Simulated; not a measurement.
# Sn4Au4Mg4Cr6Pt2, r2SCAN: a self-consistent calculation at fixed positions

Program: an electronic-structure code (development build), plane waves with its own PAW datasets. The cell is a stack of two films. It was generated, and needn't be a real material.

## Input

Lengths are in Å, energies in eV and positions fractional. Keys for the starting density, mixing and convergence are left out.

```yaml
crystal:
  lattice:
    - [4.53002, 0.098379, -0.077443]
    - [0.098379, 4.461753, 0.163138]
    - [-0.298667, 0.629153, 17.037308]
  atoms:
    - { symbol: Sn, position: [0.634512, 0.488612, 0.131596] }
    - { symbol: Sn, position: [0.112725, 0.985155, 0.301156] }
    - { symbol: Sn, position: [0.603548, 0.468752, 0.477211] }
    - { symbol: Sn, position: [0.112286, 0.979517, 0.649214] }
    - { symbol: Au, position: [0.092881, 0.518212, 0.037991] }
    - { symbol: Au, position: [0.640161, 0.99424, 0.201987] }
    - { symbol: Au, position: [0.10928, 0.448977, 0.396543] }
    - { symbol: Au, position: [0.570095, 0.013536, 0.549426] }
    - { symbol: Mg, position: [0.163245, 0.013062, 0.130929] }
    - { symbol: Mg, position: [0.571798, 0.470023, 0.301067] }
    - { symbol: Mg, position: [0.13553, 0.916232, 0.473613] }
    - { symbol: Mg, position: [0.632002, 0.450054, 0.670749] }
    - { symbol: Cr, position: [0.455755, 0.52614, 0.950352], spin: 3.0 }
    - { symbol: Cr, position: [0.022336, 0.800557, 0.880902], spin: 3.0 }
    - { symbol: Cr, position: [0.418484, 0.01743, 0.949172], spin: 3.0 }
    - { symbol: Cr, position: [0.970031, 0.743606, 0.753652], spin: 3.0 }
    - { symbol: Cr, position: [0.710891, 0.291194, 0.8331], spin: 3.0 }
    - { symbol: Cr, position: [0.199075, 0.264157, 0.824436], spin: 3.0 }
    - { symbol: Pt, position: [0.891287, 0.278356, 0.954126] }
    - { symbol: Pt, position: [0.474433, 0.727698, 0.81867] }
kpoints:
  mp_grid: { grid: [4, 4, 1], shift: [0.0, 0.5, 0.5] }
magnetization:
  spin_polarized: true
scf:
  occupations: { method: fermi_dirac }
hamiltonian:
  pseudopotentials: { kind: paw }
  xc: r2scan
basis:
  ecutwfc: 500
```

## Result

- Free energy: -129872.9432 eV per cell, -6493.6472 eV per atom (its zero depends on the PAW datasets)
- Energy extrapolated to zero smearing: -129872.7883 eV per cell
- Valence electrons: 292
- k-points at the start of the run: 8
- Spin: collinear

Electrons near each atom are the smooth valence density's integral over a sphere (radii in Å: Sn 1.40, Au 1.40, Mg 1.40, Cr 1.40, Pt 1.40). The spheres may overlap, only waves up to 11 Å⁻¹ are summed, and the values aren't ionic charges. The spin moments are the program's own, from other spheres that don't overlap.

| Atom | Electrons | Spin moment, μB |
|---|---|---|
| Sn 1 | 12.54 | 0.00 |
| Sn 2 | 12.40 | 0.00 |
| Sn 3 | 12.65 | 0.00 |
| Sn 4 | 12.61 | 0.00 |
| Au 5 | 18.88 | -0.01 |
| Au 6 | 18.29 | 0.00 |
| Au 7 | 18.20 | 0.00 |
| Au 8 | 18.26 | 0.00 |
| Mg 9 | 9.20 | 0.00 |
| Mg 10 | 9.00 | 0.00 |
| Mg 11 | 9.33 | 0.00 |
| Mg 12 | 8.93 | 0.02 |
| Cr 13 | 14.69 | -1.88 |
| Cr 14 | 14.21 | -1.94 |
| Cr 15 | 14.01 | 2.33 |
| Cr 16 | 14.19 | 2.28 |
| Cr 17 | 14.66 | 1.83 |
| Cr 18 | 14.08 | -2.11 |
| Pt 19 | 18.34 | 0.00 |
| Pt 20 | 17.76 | -0.04 |

Long-wave Fourier components of the smooth valence density, as its integral over the cell times exp(-iG·r), in electrons:

| h k l | d, Å | Re | Im |
|---|---|---|---|
| 0 0 1 | 16.994 | 37.6 | 25.7 |
| 0 0 2 | 8.497 | 10.8 | 39.6 |
| 0 0 3 | 5.665 | -25.7 | 13.1 |
| 1 0 0 | 4.524 | -2.15 | -4.20 |
| 0 1 0 | 4.449 | -4.79 | -4.26 |
| 1 0 -1 | 4.413 | 5.00 | -3.85 |
| 0 1 1 | 4.385 | -26.5 | -5.06 |
| 1 0 1 | 4.332 | 5.53 | 0.38 |
| 0 0 4 | 4.249 | -2.40 | 5.11 |
| 0 1 -1 | 4.228 | -7.17 | -4.57 |
| 0 1 2 | 4.068 | -12.1 | -41.5 |
| 1 0 -2 | 4.056 | -20.7 | -25.0 |
| 1 0 2 | 3.934 | 17.5 | 0.94 |
| 0 1 -2 | 3.826 | -23.1 | 10.2 |

This state isn't known to be the ground state.
